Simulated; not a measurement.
# Na4C2O6, r2SCAN: a self-consistent calculation at fixed positions

Program: an electronic-structure code (development build), plane waves with its own PAW datasets. The cell matches entry 9011305 of the Crystallography Open Database, at 0.960 times its volume per atom.

## Input

Lengths are in Å, energies in eV and positions fractional. Keys for the starting density, mixing and convergence are left out.

```yaml
crystal:
  lattice:
    - [4.38945131, 2.58345207, 0.0]
    - [4.38945131, -2.58345207, 0.0]
    - [1.2168222, 0.0, -5.78925118]
  atoms:
    - { symbol: Na, position: [0.0, 0.0, 0.0] }
    - { symbol: Na, position: [0.0, 0.0, 0.5] }
    - { symbol: Na, position: [0.67125, 0.67125, 0.25216] }
    - { symbol: Na, position: [0.32875, 0.32875, 0.74784] }
    - { symbol: C, position: [0.66454, 0.66454, 0.75113] }
    - { symbol: C, position: [0.33546, 0.33546, 0.24887] }
    - { symbol: O, position: [0.3952, 0.8083, 0.71333] }
    - { symbol: O, position: [0.1917, 0.6048, 0.28667] }
    - { symbol: O, position: [0.6048, 0.1917, 0.28667] }
    - { symbol: O, position: [0.8083, 0.3952, 0.71333] }
    - { symbol: O, position: [0.78941, 0.78941, 0.82528] }
    - { symbol: O, position: [0.21059, 0.21059, 0.17472] }
kpoints:
  mp_grid: { grid: [4, 4, 3], shift: [0.0, 0.0, 0.5] }
magnetization:
  spin_polarized: false
scf:
  occupations: { method: cold, width: 0.0408 }
  lower_state_search: "off"
hamiltonian:
  pseudopotentials: { kind: paw }
  xc: r2scan
basis:
  ecutwfc: 500
```

## Result

- Free energy: -9875.8239 eV per cell, -822.9853 eV per atom (its zero depends on the PAW datasets)
- Energy extrapolated to zero smearing: -9875.8239 eV per cell
- Valence electrons: 80
- k-points at the start of the run: 17
- Spin: not polarised

Electrons near each atom are the smooth valence density's integral over a sphere (radii in Å: Na 1.40, C 1.06, O 0.95). The spheres may overlap, only waves up to 11 Å⁻¹ are summed, and the values aren't ionic charges.

| Atom | Electrons |
|---|---|
| Na 1 | 8.52 |
| Na 2 | 8.53 |
| Na 3 | 8.26 |
| Na 4 | 8.26 |
| C 5 | 6.47 |
| C 6 | 6.47 |
| O 7 | 6.08 |
| O 8 | 6.08 |
| O 9 | 6.08 |
| O 10 | 6.08 |
| O 11 | 6.05 |
| O 12 | 6.05 |

Long-wave Fourier components of the smooth valence density, as its integral over the cell times exp(-iG·r), in electrons:

| h k l | d, Å | Re | Im |
|---|---|---|---|
| 0 0 1 | 5.789 | -0.18 | 0.00 |
| 0 1 0 | 4.428 | 3.23 | 0.00 |
| 1 0 0 | 4.428 | 3.23 | 0.00 |
| 1 1 0 | 4.296 | 1.01 | 0.00 |
| 1 1 1 | 3.849 | 1.54 | 0.00 |
| 0 1 1 | 3.712 | -1.12 | 0.00 |
| 1 0 1 | 3.712 | -1.12 | 0.00 |
| 0 1 -1 | 3.350 | 5.09 | 0.00 |
| 1 0 -1 | 3.350 | 5.09 | 0.00 |
| 1 1 -1 | 3.153 | -10.9 | 0.00 |
| 0 0 2 | 2.895 | -25.0 | 0.00 |
| 1 1 2 | 2.668 | 11.2 | 0.00 |
| 1 -1 0 | 2.583 | 22.1 | 0.00 |
| 0 1 2 | 2.550 | 16.4 | 0.00 |

This state isn't known to be the ground state.
